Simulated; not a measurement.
# Y2O4Cu2, PBE: a self-consistent calculation at fixed positions

Program: an electronic-structure code (development build), plane waves with its own PAW datasets. The cell is strained, with displaced atoms. It was generated, and needn't be a real material.

## Input

Lengths are in Å, energies in eV and positions fractional. Keys for the starting density, mixing and convergence are left out.

```yaml
crystal:
  lattice:
    - [1.674073, 3.024125, 0.069964]
    - [-1.717115, 3.048976, -0.02132]
    - [0.29415, 0.090499, 11.246678]
  atoms:
    - { symbol: "Y", position: [0.028091, 0.989477, 0.006443] }
    - { symbol: "Y", position: [0.993, 0.01073, 0.504875] }
    - { symbol: O, position: [0.303028, 0.337949, 0.084212] }
    - { symbol: O, position: [0.704937, 0.654323, 0.59032] }
    - { symbol: O, position: [0.330167, 0.343813, 0.401855] }
    - { symbol: O, position: [0.668537, 0.610799, 0.906723] }
    - { symbol: Cu, position: [0.32826, 0.35553, 0.241146] }
    - { symbol: Cu, position: [0.675037, 0.652759, 0.728915] }
kpoints:
  mp_grid: { grid: [6, 6, 2], shift: [0.0, 0.5, 0.0] }
magnetization:
  spin_polarized: false
scf:
  occupations: { method: fermi_dirac }
  lower_state_search: "off"
hamiltonian:
  pseudopotentials: { kind: paw }
  xc: pbe
basis:
  ecutwfc: 420
```

## Result

- Free energy: -23224.7764 eV per cell, -2903.0970 eV per atom (its zero depends on the PAW datasets)
- Energy extrapolated to zero smearing: -23224.7764 eV per cell
- Valence electrons: 84
- k-points at the start of the run: 36
- Spin: not polarised

Electrons near each atom are the smooth valence density's integral over a sphere (radii in Å: Y 1.40, O 0.95, Cu 1.40). The spheres may overlap, only waves up to 11 Å⁻¹ are summed, and the values aren't ionic charges.

| Atom | Electrons |
|---|---|
| Y 1 | 9.29 |
| Y 2 | 9.18 |
| O 3 | 5.85 |
| O 4 | 6.03 |
| O 5 | 5.75 |
| O 6 | 5.72 |
| Cu 7 | 19.18 |
| Cu 8 | 19.67 |

Long-wave Fourier components of the smooth valence density, as the integral over the cell of the density times exp(-iG·r), in electrons:

| h k l | d, Å | Re | Im |
|---|---|---|---|
| 0 0 1 | 11.233 | -1.16 | -0.19 |
| 0 0 2 | 5.617 | -7.96 | -7.10 |
| 0 0 3 | 3.744 | 4.53 | 0.90 |
| 1 1 0 | 3.036 | -10.8 | -0.67 |
| 0 1 0 | 2.977 | -17.7 | -0.56 |
| 1 1 1 | 2.943 | 35.5 | 0.69 |
| 1 0 0 | 2.939 | -10.1 | -0.50 |
| 1 1 -1 | 2.919 | -32.4 | 1.26 |
| 0 1 -1 | 2.906 | 30.3 | -2.46 |
| 1 0 1 | 2.882 | -33.8 | -3.95 |
| 0 1 1 | 2.851 | -30.2 | -2.50 |
| 0 0 4 | 2.808 | 24.4 | 7.70 |
| 1 0 -1 | 2.807 | 33.5 | -4.62 |
| 1 1 2 | 2.690 | 16.0 | 2.30 |

This state isn't known to be the ground state.
